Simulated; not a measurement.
# Gd2F8Au2, r2SCAN: a self-consistent calculation at fixed positions

Program: an electronic-structure code (development build), plane waves with its own PAW datasets. The cell is a known structure type with other elements put in, at an estimated volume. It was generated, and needn't be a real material.

## Input

Lengths are in Å, energies in eV and positions fractional. Keys for the starting density, mixing and convergence are left out.

```yaml
crystal:
  lattice:
    - [0.0, 5.96289321, 0.0]
    - [5.96289321, 0.0, 0.0]
    - [2.98144661, 2.98144661, -5.56886025]
  atoms:
    - { symbol: Gd, position: [0.25, 0.25, 0.5] }
    - { symbol: Gd, position: [0.75, 0.75, 0.5] }
    - { symbol: F, position: [0.5478, 0.0478, 0.2392] }
    - { symbol: F, position: [0.0478, 0.213, 0.2392] }
    - { symbol: F, position: [0.213, 0.713, 0.2392] }
    - { symbol: F, position: [0.713, 0.5478, 0.2392] }
    - { symbol: F, position: [0.9522, 0.787, 0.7608] }
    - { symbol: F, position: [0.4522, 0.9522, 0.7608] }
    - { symbol: F, position: [0.287, 0.4522, 0.7608] }
    - { symbol: F, position: [0.787, 0.287, 0.7608] }
    - { symbol: Au, position: [0.5, 0.0, 0.0] }
    - { symbol: Au, position: [0.0, 0.5, 0.0] }
kpoints:
  mp_grid: { grid: [4, 4, 3], shift: [0.5, 0.5, 0.0] }
magnetization:
  spin_polarized: false
scf:
  occupations: { method: fermi_dirac }
  lower_state_search: standard
hamiltonian:
  pseudopotentials: { kind: paw }
  xc: r2scan
basis:
  ecutwfc: 500
```

## Result

- Free energy: -51485.8974 eV per cell, -4290.4915 eV per atom (its zero depends on the PAW datasets)
- Energy extrapolated to zero smearing: -51485.7063 eV per cell
- Valence electrons: 130
- k-points at the start of the run: 16
- Spin: not polarised

Electrons near each atom are the smooth valence density's integral over a sphere (radii in Å: Gd 1.40, F 0.96, Au 1.40). The spheres may overlap, only waves up to 11 Å⁻¹ are summed, and the values aren't ionic charges.

| Atom | Electrons |
|---|---|
| Gd 1 | 15.66 |
| Gd 2 | 15.66 |
| F 3 | 6.77 |
| F 4 | 6.77 |
| F 5 | 6.77 |
| F 6 | 6.77 |
| F 7 | 6.77 |
| F 8 | 6.77 |
| F 9 | 6.77 |
| F 10 | 6.77 |
| Au 11 | 18.41 |
| Au 12 | 18.41 |

Long-wave Fourier components of the smooth valence density, as its integral over the cell times exp(-iG·r), in electrons:

| h k l | d, Å | Re | Im |
|---|---|---|---|
| 0 0 1 | 5.569 | 6.49 | 0.00 |
| 1 1 1 | 4.216 | -15.2 | 0.00 |
| 1 -1 0 | 4.216 | -15.2 | 0.00 |
| 1 1 0 | 3.362 | -49.4 | 0.00 |
| 1 1 2 | 3.362 | -49.4 | 0.00 |
| 1 -1 1 | 3.362 | -49.4 | 0.00 |
| 1 -1 -1 | 3.362 | -49.4 | 0.00 |
| 0 2 1 | 2.981 | 21.9 | 0.00 |
| 2 0 1 | 2.981 | 21.9 | 0.00 |
| 0 0 2 | 2.784 | 0.21 | 0.00 |
| 0 2 0 | 2.628 | 0.16 | 0.00 |
| 0 2 2 | 2.628 | 0.17 | 0.00 |
| 2 0 0 | 2.628 | 0.16 | 0.00 |
| 2 0 2 | 2.628 | 0.17 | 0.00 |

This state isn't known to be the ground state.
